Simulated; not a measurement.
# Mo2Pt4, LDA: a self-consistent calculation at fixed positions

Program: an electronic-structure code (development build), plane waves with its own PAW datasets. The cell is strained, with displaced atoms. It was generated, and needn't be a real material.

## Input

Lengths are in Å, energies in eV and positions fractional. Keys for the starting density, mixing and convergence are left out.

```yaml
crystal:
  lattice:
    - [2.63406, -0.117185, 3.887071]
    - [1.409839, -4.251833, -1.885388]
    - [1.23262, 4.250786, -2.007578]
  atoms:
    - { symbol: Mo, position: [0.989086, 0.974914, 0.016244] }
    - { symbol: Mo, position: [0.475465, 0.469332, 0.483413] }
    - { symbol: Pt, position: [0.484837, 0.169384, 0.834085] }
    - { symbol: Pt, position: [0.021675, 0.67658, 0.350355] }
    - { symbol: Pt, position: [0.003773, 0.291365, 0.613104] }
    - { symbol: Pt, position: [0.476434, 0.849749, 0.169823] }
kpoints:
  mp_grid: { grid: [4, 5, 5], shift: [0.0, 0.0, 0.0] }
magnetization:
  spin_polarized: false
scf:
  occupations: { method: fermi_dirac, width: 0.0656 }
hamiltonian:
  pseudopotentials: { kind: paw }
  xc: lda
basis:
  ecutwfc: 420
```

## Result

- Free energy: -58666.5921 eV per cell, -9777.7653 eV per atom (its zero depends on the PAW datasets)
- Energy extrapolated to zero smearing: -58666.5640 eV per cell
- Valence electrons: 100
- k-points at the start of the run: 51
- Spin: not polarised

Electrons near each atom are the smooth valence density's integral over a sphere (radii in Å: Mo 1.40, Pt 1.40). The spheres may overlap, only waves up to 11 Å⁻¹ are summed, and the values aren't ionic charges.

| Atom | Electrons |
|---|---|
| Mo 1 | 13.02 |
| Mo 2 | 12.97 |
| Pt 3 | 17.34 |
| Pt 4 | 17.39 |
| Pt 5 | 17.48 |
| Pt 6 | 17.42 |

Long-wave Fourier components of the smooth valence density, as its integral over the cell times exp(-iG·r), in electrons:

| h k l | d, Å | Re | Im |
|---|---|---|---|
| 1 0 0 | 4.358 | 0.17 | -6.52 |
| 0 1 -1 | 4.247 | -5.30 | 4.31 |
| 0 1 0 | 3.917 | 4.94 | -2.16 |
| 0 0 1 | 3.856 | -4.71 | -4.20 |
| 1 0 -1 | 3.576 | -9.24 | 3.53 |
| 1 -1 0 | 3.497 | -5.58 | -1.86 |
| 1 1 -1 | 3.124 | -0.29 | 2.50 |
| 1 -1 1 | 2.965 | 0.79 | 0.17 |
| 1 1 0 | 2.549 | -2.77 | 2.92 |
| 1 0 1 | 2.488 | -9.82 | -0.14 |
| 0 2 -1 | 2.397 | -0.25 | 3.98 |
| 0 1 -2 | 2.356 | -1.17 | 0.71 |
| 1 -1 -1 | 2.329 | -1.14 | -6.72 |
| 1 1 -2 | 2.322 | 41.9 | 1.22 |

This state isn't known to be the ground state.
